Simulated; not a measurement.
# PdK3N, PBE with spin-orbit coupling: a self-consistent calculation at fixed positions

Program: an electronic-structure code (development build), plane waves with its own PAW datasets. The cell is a known structure type with other elements put in, at an estimated volume. It was generated, and needn't be a real material.

## Input

Lengths are in Å, energies in eV and positions fractional. Keys for the starting density, mixing and convergence are left out.

```yaml
crystal:
  lattice:
    - [5.086076, 0.0, 0.0]
    - [0.0, 5.086076, 0.0]
    - [0.0, 0.0, 5.086076]
  atoms:
    - { symbol: Pd, position: [0.0, 0.0, 0.0], spin: 1, spin_axis: [0.22851, -0.31601, -0.92083] }
    - { symbol: K, position: [0.0, 0.5, 0.5] }
    - { symbol: K, position: [0.5, 0.0, 0.5] }
    - { symbol: K, position: [0.5, 0.5, 0.0] }
    - { symbol: "N", position: [0.5, 0.5, 0.5] }
kpoints:
  mp_grid: { grid: [4, 4, 4], shift: [0.5, 0.5, 0.5] }
magnetization:
  noncollinear: true
  spin_orbit: true
scf:
  occupations: { method: fermi_dirac }
hamiltonian:
  pseudopotentials: { kind: paw_fr }
  xc: pbe
basis:
  ecutwfc: 420
```

## Result

- Free energy: -11969.1279 eV per cell, -2393.8256 eV per atom (its zero depends on the PAW datasets)
- Energy extrapolated to zero smearing: -11969.0649 eV per cell
- Valence electrons: 50
- k-points at the start of the run: 32
- Spin: spinor wavefunctions
- Total spin moment of the cell: about (0.4, -0.6, -1.7) μB

Electrons near each atom are the smooth valence density's integral over a sphere (radii in Å: Pd 1.40, K 1.40, N 1.02). The spheres may overlap, only waves up to 11 Å⁻¹ are summed, and the values aren't ionic charges. The spin moments are the program's own, under a smooth weight round each atom that overlaps its neighbours', so an atom can show some of a neighbour's spin and they needn't add up to the total.

| Atom | Electrons | Spin moment (x, y, z), μB |
|---|---|---|
| Pd 1 | 17.11 | 0.02, -0.03, -0.09 |
| K 2 | 7.94 | 0.01, -0.01, -0.04 |
| K 3 | 7.94 | 0.01, -0.01, -0.04 |
| K 4 | 7.94 | 0.01, -0.01, -0.04 |
| N 5 | 4.50 | 0.28, -0.39, -1.14 |

Long-wave Fourier components of the smooth valence density, as its integral over the cell times exp(-iG·r), in electrons:

| h k l | d, Å | Re | Im |
|---|---|---|---|
| 0 0 1 | 5.086 | 3.87 | 0.00 |
| 0 1 0 | 5.086 | 3.87 | 0.00 |
| 1 0 0 | 5.086 | 3.87 | 0.00 |
| 0 1 1 | 3.596 | 11.5 | 0.00 |
| 0 1 -1 | 3.596 | 11.5 | 0.00 |
| 1 0 1 | 3.596 | 11.5 | 0.00 |
| 1 0 -1 | 3.596 | 11.5 | 0.00 |
| 1 1 0 | 3.596 | 11.5 | 0.00 |
| 1 -1 0 | 3.596 | 11.5 | 0.00 |
| 1 1 1 | 2.936 | 23.0 | 0.00 |
| 1 1 -1 | 2.936 | 23.0 | 0.00 |
| 1 -1 1 | 2.936 | 23.0 | 0.00 |
| 1 -1 -1 | 2.936 | 23.0 | 0.00 |
| 0 0 2 | 2.543 | 25.7 | 0.00 |

This state isn't known to be the ground state.
